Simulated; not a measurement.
# Ni4Sb2Te4, a composed functional: a self-consistent calculation at fixed positions

Program: an electronic-structure code (development build), plane waves with its own PAW datasets. The cell is strained, with displaced atoms. It was generated, and needn't be a real material.

## Input

Lengths are in Å, energies in eV and positions fractional. Keys for the starting density, mixing and convergence are left out.

```yaml
crystal:
  lattice:
    - [1.927349, 3.509014, -0.024749]
    - [-1.868256, 3.474896, -0.047213]
    - [0.090121, -0.166678, 15.5937]
  atoms:
    - { symbol: Ni, position: [0.018135, 0.03018, 0.170773] }
    - { symbol: Ni, position: [0.975348, 0.036542, 0.662807] }
    - { symbol: Ni, position: [0.969761, 0.01899, 0.340055] }
    - { symbol: Ni, position: [0.0113, 0.035451, 0.831743] }
    - { symbol: Sb, position: [0.309799, 0.320434, 0.241114] }
    - { symbol: Sb, position: [0.651279, 0.664714, 0.763465] }
    - { symbol: Te, position: [0.356916, 0.372716, 0.587073] }
    - { symbol: Te, position: [0.675321, 0.697694, 0.082668] }
    - { symbol: Te, position: [0.330224, 0.331582, 0.920192] }
    - { symbol: Te, position: [0.683419, 0.633065, 0.396524] }
kpoints:
  mp_grid: { grid: [3, 3, 1], shift: [0, 0, 0] }
magnetization:
  spin_polarized: false
scf:
  occupations: { method: gaussian, width: 0.024 }
hamiltonian:
  pseudopotentials: { kind: paw }
  xc:
    exchange: pbe
    correlation: pbe
    exx: { coeff: 0.214, omega: 0.279 }
basis:
  ecutwfc: 420
```

## Result

The hybrid ran on the mesh above. Its free energy and density were then corrected to a 5×5×2 mesh, by adding the change that a PBE run showed between the two meshes.

- Free energy: -64264.2923 eV per cell, -6426.4292 eV per atom (its zero depends on the PAW datasets)
- Valence electrons: 166
- k-points at the start of the run: 5
- Spin: not polarised

Electrons near each atom are the smooth valence density's integral over a sphere (radii in Å: Ni 1.38, Sb 1.40, Te 1.40). The spheres may overlap, only waves up to 11 Å⁻¹ are summed, and the values aren't ionic charges.

| Atom | Electrons |
|---|---|
| Ni 1 | 18.01 |
| Ni 2 | 17.87 |
| Ni 3 | 18.14 |
| Ni 4 | 18.06 |
| Sb 5 | 13.20 |
| Sb 6 | 13.19 |
| Te 7 | 14.11 |
| Te 8 | 14.09 |
| Te 9 | 14.08 |
| Te 10 | 14.29 |

Long-wave Fourier components of the smooth valence density, as its integral over the cell times exp(-iG·r), in electrons:

| h k l | d, Å | Re | Im |
|---|---|---|---|
| 0 0 1 | 15.590 | 1.95 | -1.56 |
| 0 0 2 | 7.795 | -34.5 | 2.13 |
| 0 0 3 | 5.197 | 1.56 | 1.00 |
| 0 0 4 | 3.898 | -37.9 | -3.10 |
| 1 1 0 | 3.491 | 27.8 | -8.29 |
| 1 1 -1 | 3.422 | -7.70 | -10.0 |
| 1 1 1 | 3.391 | -10.5 | 1.14 |
| 1 0 0 | 3.359 | 27.8 | 2.69 |
| 0 1 0 | 3.310 | 25.1 | -10.3 |
| 1 0 1 | 3.284 | 0.41 | -6.97 |
| 1 0 -1 | 3.284 | -3.11 | -1.52 |
| 0 1 -1 | 3.251 | -0.03 | 2.17 |
| 0 1 1 | 3.224 | 4.49 | -0.60 |
| 1 1 -2 | 3.212 | -29.2 | 9.77 |

This state isn't known to be the ground state.
